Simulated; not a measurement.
# B2Yb2Rh6, r2SCAN: a self-consistent calculation at fixed positions

Program: an electronic-structure code (development build), plane waves with its own PAW datasets. The cell is a slab in vacuum. It was generated, and needn't be a real material.

## Input

Lengths are in Å, energies in eV and positions fractional. Keys for the starting density, mixing and convergence are left out.

```yaml
crystal:
  lattice:
    - [4.135754, 0.0, 0.0]
    - [0.061361, -9.223129, 0.0]
    - [0.0, 0.0, 13.050153]
  atoms:
    - { symbol: B, position: [0.494448, 0.80478, 0.102483] }
    - { symbol: B, position: [0.497754, 0.188905, 0.244554] }
    - { symbol: Yb, position: [0.979535, 0.103329, 0.029551] }
    - { symbol: Yb, position: [0.979942, 0.501834, 0.174433] }
    - { symbol: Rh, position: [0.483059, 0.597007, 0.04203] }
    - { symbol: Rh, position: [0.481701, 0.995515, 0.183882] }
    - { symbol: Rh, position: [0.012709, 0.783645, 0.105081] }
    - { symbol: Rh, position: [0.983856, 0.192681, 0.257643] }
    - { symbol: Rh, position: [0.487286, 0.299111, 0.114601] }
    - { symbol: Rh, position: [0.487768, 0.70073, 0.247297] }
kpoints:
  mp_grid: { grid: [4, 2, 1], shift: [0.0, 0.0, 0.0] }
magnetization:
  spin_polarized: false
scf:
  occupations: { method: fermi_dirac }
  lower_state_search: standard
hamiltonian:
  pseudopotentials: { kind: paw }
  xc: r2scan
basis:
  ecutwfc: 500
```

## Result

- Free energy: -66411.7993 eV per cell, -6641.1799 eV per atom (its zero depends on the PAW datasets)
- Energy extrapolated to zero smearing: -66411.4634 eV per cell
- Valence electrons: 156
- k-points at the start of the run: 6
- Spin: not polarised

Electrons near each atom are the smooth valence density's integral over a sphere (radii in Å: B 1.15, Yb 1.40, Rh 1.40). The spheres may overlap, only waves up to 11 Å⁻¹ are summed, and the values aren't ionic charges.

| Atom | Electrons |
|---|---|
| B 1 | 3.23 |
| B 2 | 3.25 |
| Yb 3 | 21.96 |
| Yb 4 | 22.11 |
| Rh 5 | 16.22 |
| Rh 6 | 16.42 |
| Rh 7 | 16.41 |
| Rh 8 | 16.30 |
| Rh 9 | 16.34 |
| Rh 10 | 16.16 |

Long-wave Fourier components of the smooth valence density, as the integral over the cell of the density times exp(-iG·r), in electrons:

| h k l | d, Å | Re | Im |
|---|---|---|---|
| 0 0 1 | 13.050 | 83.7 | -103 |
| 0 1 0 | 9.223 | -0.56 | -3.10 |
| 0 1 1 | 7.532 | -0.34 | 3.81 |
| 0 1 -1 | 7.532 | 1.14 | -4.51 |
| 0 0 2 | 6.525 | -16.1 | -76.6 |
| 0 1 2 | 5.327 | 10.1 | 6.63 |
| 0 1 -2 | 5.327 | 2.29 | -8.08 |
| 0 2 0 | 4.612 | -5.13 | -35.2 |
| 0 0 3 | 4.350 | -18.9 | -9.71 |
| 0 2 1 | 4.348 | -10.7 | -12.5 |
| 0 2 -1 | 4.348 | 20.2 | -25.4 |
| 1 0 0 | 4.136 | 7.75 | 0.06 |
| 1 0 1 | 3.942 | 7.16 | -1.54 |
| 1 0 -1 | 3.942 | 7.58 | 1.13 |

This state isn't known to be the ground state.
